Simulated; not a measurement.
# DyCl2, PBE +U with spin-orbit coupling: a self-consistent calculation at fixed positions

Program: an electronic-structure code (development build), plane waves with its own PAW datasets. The cell is a known structure type with other elements put in, at an estimated volume. It was generated, and needn't be a real material.

## Input

Lengths are in Å, energies in eV and positions fractional. Keys for the starting density, mixing and convergence are left out.

```yaml
crystal:
  lattice:
    - [0.0, 3.37560133, 3.37560133]
    - [3.37560133, 0.0, 3.37560133]
    - [3.37560133, 3.37560133, 0.0]
  atoms:
    - { symbol: Dy, position: [0.0, 0.0, 0.0] }
    - { symbol: Cl, position: [0.25, 0.25, 0.25] }
    - { symbol: Cl, position: [0.75, 0.75, 0.75] }
kpoints:
  mp_grid: { grid: [5, 5, 5], shift: [0.0, 0.0, 0.0] }
magnetization:
  noncollinear: true
  spin_orbit: true
scf:
  occupations: { method: fermi_dirac, width: 0.047 }
hamiltonian:
  pseudopotentials: { kind: paw_fr }
  xc: pbe
  hubbard:
    projectors: all-electron-ortho-atomic
    sites: [{ species: Dy, l: f, u_eff: 3.62 }]
basis:
  ecutwfc: 420
```

## Result

- Free energy: -12779.9490 eV per cell, -4259.9830 eV per atom (its zero depends on the PAW datasets)
- Energy extrapolated to zero smearing: -12779.9490 eV per cell
- Valence electrons: 34
- k-points at the start of the run: 10
- Spin: spinor wavefunctions, with every site's spin moment under 0.01 μB

Electrons near each atom are the smooth valence density's integral over a sphere (radii in Å: Dy 1.40, Cl 1.28). The spheres may overlap, only waves up to 11 Å⁻¹ are summed, and the values aren't ionic charges.

| Atom | Electrons |
|---|---|
| Dy 1 | 17.89 |
| Cl 2 | 6.28 |
| Cl 3 | 6.28 |

Eigenvalues of the Hubbard occupation matrices (spin and orbital together):

- Dy 1 4f: 0.00 0.00 0.01 0.01 1.00 1.00 1.00 1.00 1.00 1.00 1.00 1.00 1.00 1.00

Long-wave Fourier components of the smooth valence density, as the integral over the cell of the density times exp(-iG·r), in electrons:

| h k l | d, Å | Re | Im |
|---|---|---|---|
| 0 0 1 | 3.898 | 14.9 | 0.00 |
| 0 1 0 | 3.898 | 14.9 | 0.00 |
| 1 0 0 | 3.898 | 14.9 | 0.00 |
| 1 1 1 | 3.898 | 14.9 | 0.00 |
| 0 1 1 | 3.376 | 5.53 | 0.00 |
| 1 0 1 | 3.376 | 5.53 | 0.00 |
| 1 1 0 | 3.376 | 5.53 | 0.00 |
| 1 2 1 | 2.387 | 15.4 | 0.00 |
| 2 1 1 | 2.387 | 15.4 | 0.00 |
| 0 1 -1 | 2.387 | 15.4 | 0.00 |
| 1 0 -1 | 2.387 | 15.4 | 0.00 |
| 1 1 2 | 2.387 | 15.4 | 0.00 |
| 1 -1 0 | 2.387 | 15.4 | 0.00 |
| 0 1 2 | 2.036 | 9.01 | 0.00 |

A later search on this cell and these settings reached a state 923 meV per atom lower, so the state above isn't the ground state. An open f shell has many self-consistent states, and a run often ends in a higher one.
